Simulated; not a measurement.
# Ge6Ti10, PBE: a self-consistent calculation at fixed positions

Program: an electronic-structure code (development build), plane waves with its own PAW datasets. The cell is a known structure type with other elements put in, then strained and with its atoms displaced. It was generated, and needn't be a real material.

## Input

Lengths are in Å, energies in eV and positions fractional. Keys for the starting density, mixing and convergence are left out.

```yaml
crystal:
  lattice:
    - [7.55626, 0.039109, -0.067498]
    - [-3.74426, 6.566621, 0.025739]
    - [-0.045737, -0.006267, 5.274311]
  atoms:
    - { symbol: Ge, position: [0.602901, 0.01538, 0.26048] }
    - { symbol: Ge, position: [0.588626, 0.601428, 0.751921] }
    - { symbol: Ge, position: [0.993434, 0.606952, 0.243003] }
    - { symbol: Ge, position: [0.402805, 0.024777, 0.766284] }
    - { symbol: Ge, position: [0.41109, 0.416924, 0.256902] }
    - { symbol: Ge, position: [0.018103, 0.416514, 0.770283] }
    - { symbol: Ti, position: [0.322609, 0.663025, 0.010938] }
    - { symbol: Ti, position: [0.672294, 0.327096, 0.501608] }
    - { symbol: Ti, position: [0.668399, 0.326776, 0.980734] }
    - { symbol: Ti, position: [0.330662, 0.681604, 0.527746] }
    - { symbol: Ti, position: [0.262181, 0.002973, 0.251787] }
    - { symbol: Ti, position: [0.232337, 0.233582, 0.750699] }
    - { symbol: Ti, position: [0.007454, 0.214881, 0.252277] }
    - { symbol: Ti, position: [0.756346, 0.982352, 0.754116] }
    - { symbol: Ti, position: [0.738123, 0.769331, 0.26148] }
    - { symbol: Ti, position: [0.003512, 0.776083, 0.783087] }
kpoints:
  mp_grid: { grid: [3, 3, 4], shift: [0.5, 0.0, 0.5] }
magnetization:
  spin_polarized: false
scf:
  occupations: { method: fermi_dirac }
  lower_state_search: "off"
hamiltonian:
  pseudopotentials: { kind: paw }
  xc: pbe
basis:
  ecutwfc: 420
```

## Result

- Free energy: -50776.1861 eV per cell, -3173.5116 eV per atom (its zero depends on the PAW datasets)
- Energy extrapolated to zero smearing: -50775.9446 eV per cell
- Valence electrons: 204
- k-points at the start of the run: 18
- Spin: not polarised

Electrons near each atom are the smooth valence density's integral over a sphere (radii in Å: Ge 1.40, Ti 1.40). The spheres may overlap, only waves up to 11 Å⁻¹ are summed, and the values aren't ionic charges.

| Atom | Electrons |
|---|---|
| Ge 1 | 13.39 |
| Ge 2 | 13.27 |
| Ge 3 | 13.19 |
| Ge 4 | 13.41 |
| Ge 5 | 13.22 |
| Ge 6 | 13.29 |
| Ti 7 | 11.21 |
| Ti 8 | 11.16 |
| Ti 9 | 11.22 |
| Ti 10 | 11.17 |
| Ti 11 | 10.86 |
| Ti 12 | 10.88 |
| Ti 13 | 10.77 |
| Ti 14 | 10.80 |
| Ti 15 | 10.88 |
| Ti 16 | 10.79 |

Long-wave Fourier components of the smooth valence density, as its integral over the cell times exp(-iG·r), in electrons:

| h k l | d, Å | Re | Im |
|---|---|---|---|
| 0 1 0 | 6.586 | -9.27 | 0.58 |
| 1 0 0 | 6.583 | -15.7 | -1.44 |
| 1 -1 0 | 6.525 | -12.0 | 0.17 |
| 0 0 1 | 5.274 | 3.62 | 2.07 |
| 1 0 -1 | 4.149 | 1.35 | -2.92 |
| 1 -1 -1 | 4.130 | -2.36 | -2.80 |
| 0 1 -1 | 4.121 | -1.87 | 2.72 |
| 0 1 1 | 4.112 | -1.17 | -1.14 |
| 1 0 1 | 4.083 | 6.36 | -0.69 |
| 1 -1 1 | 4.074 | -1.21 | -1.32 |
| 1 1 0 | 3.813 | -8.35 | 3.16 |
| 1 -2 0 | 3.779 | -3.97 | -3.65 |
| 2 -1 0 | 3.777 | -8.74 | 2.17 |
| 0 2 0 | 3.293 | 3.13 | -6.25 |

This state isn't known to be the ground state.
